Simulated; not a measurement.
# Pt4Sb8, PBE: a self-consistent calculation at fixed positions

Program: an electronic-structure code (development build), plane waves with its own PAW datasets. The cell is a slab in vacuum. It was generated, and needn't be a real material.

## Input

Lengths are in Å, energies in eV and positions fractional. Keys for the starting density, mixing and convergence are left out.

```yaml
crystal:
  lattice:
    - [3.876579, 0.0, 0.0]
    - [-0.047622, -5.004174, 0.0]
    - [0.0, 0.0, 23.825243]
  atoms:
    - { symbol: Pt, position: [0.246631, 0.970041, 0.064096] }
    - { symbol: Pt, position: [0.768502, 0.960236, 0.208092] }
    - { symbol: Pt, position: [0.327901, 0.994275, 0.346302] }
    - { symbol: Pt, position: [0.848339, 0.972224, 0.483773] }
    - { symbol: Sb, position: [0.738309, 0.241784, 0.115799] }
    - { symbol: Sb, position: [0.31006, 0.241369, 0.256457] }
    - { symbol: Sb, position: [0.83926, 0.242298, 0.39161] }
    - { symbol: Sb, position: [0.331183, 0.220456, 0.531107] }
    - { symbol: Sb, position: [0.791027, 0.775286, 0.021575] }
    - { symbol: Sb, position: [0.272195, 0.736387, 0.161443] }
    - { symbol: Sb, position: [0.826129, 0.73068, 0.295984] }
    - { symbol: Sb, position: [0.347178, 0.70365, 0.435458] }
kpoints:
  mp_grid: { grid: [5, 4, 1], shift: [0.5, 0.0, 0.0] }
magnetization:
  spin_polarized: false
scf:
  occupations: { method: fermi_dirac }
  lower_state_search: "off"
hamiltonian:
  pseudopotentials: { kind: paw }
  xc: pbe
basis:
  ecutwfc: 420
```

## Result

- Free energy: -101966.7456 eV per cell, -8497.2288 eV per atom (its zero depends on the PAW datasets)
- Energy extrapolated to zero smearing: -101966.6377 eV per cell
- Valence electrons: 192
- k-points at the start of the run: 11
- Spin: not polarised

Electrons near each atom are the smooth valence density's integral over a sphere (radii in Å: Pt 1.40, Sb 1.40). The spheres may overlap, only waves up to 11 Å⁻¹ are summed, and the values aren't ionic charges.

| Atom | Electrons |
|---|---|
| Pt 1 | 17.48 |
| Pt 2 | 17.58 |
| Pt 3 | 17.51 |
| Pt 4 | 17.27 |
| Sb 5 | 13.19 |
| Sb 6 | 13.29 |
| Sb 7 | 13.28 |
| Sb 8 | 13.10 |
| Sb 9 | 13.39 |
| Sb 10 | 13.32 |
| Sb 11 | 13.36 |
| Sb 12 | 13.23 |

Long-wave Fourier components of the smooth valence density, as its integral over the cell times exp(-iG·r), in electrons:

| h k l | d, Å | Re | Im |
|---|---|---|---|
| 0 0 1 | 23.825 | -17.8 | -107 |
| 0 0 2 | 11.913 | 16.9 | -4.49 |
| 0 0 3 | 7.942 | -12.4 | -25.9 |
| 0 0 4 | 5.956 | 15.0 | -10.4 |
| 0 1 0 | 5.004 | 58.4 | 9.02 |
| 0 1 1 | 4.897 | 4.72 | -13.6 |
| 0 1 -1 | 4.897 | -10.8 | 47.6 |
| 0 0 5 | 4.765 | -7.70 | -11.0 |
| 0 1 2 | 4.614 | 7.41 | -2.20 |
| 0 1 -2 | 4.614 | 10.9 | 6.68 |
| 0 1 3 | 4.234 | 3.89 | 1.18 |
| 0 1 -3 | 4.234 | -10.6 | 18.0 |
| 0 0 6 | 3.971 | 8.14 | -14.8 |
| 1 0 0 | 3.876 | -0.94 | -0.07 |

This state isn't known to be the ground state.
